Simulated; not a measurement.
# La4S8Cu4, PBE: a self-consistent calculation at fixed positions

Program: an electronic-structure code (development build), plane waves with its own PAW datasets. The cell is strained, with displaced atoms. It was generated, and needn't be a real material.

## Input

Lengths are in Å, energies in eV and positions fractional. Keys for the starting density, mixing and convergence are left out.

```yaml
crystal:
  lattice:
    - [6.495652, -0.00068, -0.000311]
    - [-0.000751, 7.176827, 0.00088]
    - [-1.032672, 0.000932, 6.716313]
  atoms:
    - { symbol: La, position: [0.78153, 0.045235, 0.202973] }
    - { symbol: La, position: [0.225487, 0.553578, 0.306192] }
    - { symbol: La, position: [0.185293, 0.94841, 0.801501] }
    - { symbol: La, position: [0.799443, 0.443153, 0.700008] }
    - { symbol: S, position: [0.399526, 0.610668, 0.696712] }
    - { symbol: S, position: [0.580776, 0.107332, 0.775734] }
    - { symbol: S, position: [0.567539, 0.384336, 0.273668] }
    - { symbol: S, position: [0.401269, 0.873976, 0.216591] }
    - { symbol: Cu, position: [0.378873, 0.151933, 0.418679] }
    - { symbol: Cu, position: [0.596304, 0.660159, 0.095976] }
    - { symbol: Cu, position: [0.565696, 0.839037, 0.564159] }
    - { symbol: Cu, position: [0.408666, 0.356006, 0.947387] }
    - { symbol: S, position: [0.089673, 0.228707, 0.504905] }
    - { symbol: S, position: [0.912665, 0.731829, 0.982449] }
    - { symbol: S, position: [0.913968, 0.772932, 0.500198] }
    - { symbol: S, position: [0.090293, 0.263765, 0.989781] }
kpoints:
  mp_grid: { grid: [3, 3, 3], shift: [0.5, 0.0, 0.0] }
magnetization:
  spin_polarized: false
scf:
  occupations: { method: fermi_dirac }
  lower_state_search: "off"
hamiltonian:
  pseudopotentials: { kind: paw }
  xc: pbe
basis:
  ecutwfc: 420
```

## Result

- Free energy: -58739.5911 eV per cell, -3671.2244 eV per atom (its zero depends on the PAW datasets)
- Energy extrapolated to zero smearing: -58739.5909 eV per cell
- Valence electrons: 168
- k-points at the start of the run: 14
- Spin: not polarised

Electrons near each atom are the smooth valence density's integral over a sphere (radii in Å: La 1.40, S 1.32, Cu 1.40). The spheres may overlap, only waves up to 11 Å⁻¹ are summed, and the values aren't ionic charges.

| Atom | Electrons |
|---|---|
| La 1 | 8.22 |
| La 2 | 8.37 |
| La 3 | 8.31 |
| La 4 | 8.25 |
| S 5 | 5.50 |
| S 6 | 5.43 |
| S 7 | 5.60 |
| S 8 | 5.59 |
| Cu 9 | 18.77 |
| Cu 10 | 18.70 |
| Cu 11 | 18.72 |
| Cu 12 | 18.72 |
| S 13 | 5.56 |
| S 14 | 5.46 |
| S 15 | 5.46 |
| S 16 | 5.51 |

Long-wave Fourier components of the smooth valence density, as its integral over the cell times exp(-iG·r), in electrons:

| h k l | d, Å | Re | Im |
|---|---|---|---|
| 0 1 0 | 7.177 | -0.32 | 2.12 |
| 0 0 1 | 6.716 | -1.41 | -5.09 |
| 1 0 0 | 6.420 | -49.6 | -6.07 |
| 1 0 -1 | 5.039 | 1.20 | -2.83 |
| 0 1 1 | 4.904 | -24.2 | -1.46 |
| 0 1 -1 | 4.903 | -25.7 | -2.96 |
| 1 -1 0 | 4.785 | 27.7 | 2.00 |
| 1 1 0 | 4.785 | -22.9 | -4.62 |
| 1 0 1 | 4.324 | 0.10 | 10.0 |
| 1 -1 -1 | 4.125 | 18.9 | 4.03 |
| 1 1 -1 | 4.123 | 19.2 | 4.73 |
| 1 1 1 | 3.704 | 28.4 | 9.39 |
| 1 -1 1 | 3.704 | 30.0 | -7.32 |
| 0 2 0 | 3.588 | -17.6 | 0.84 |

This state isn't known to be the ground state.
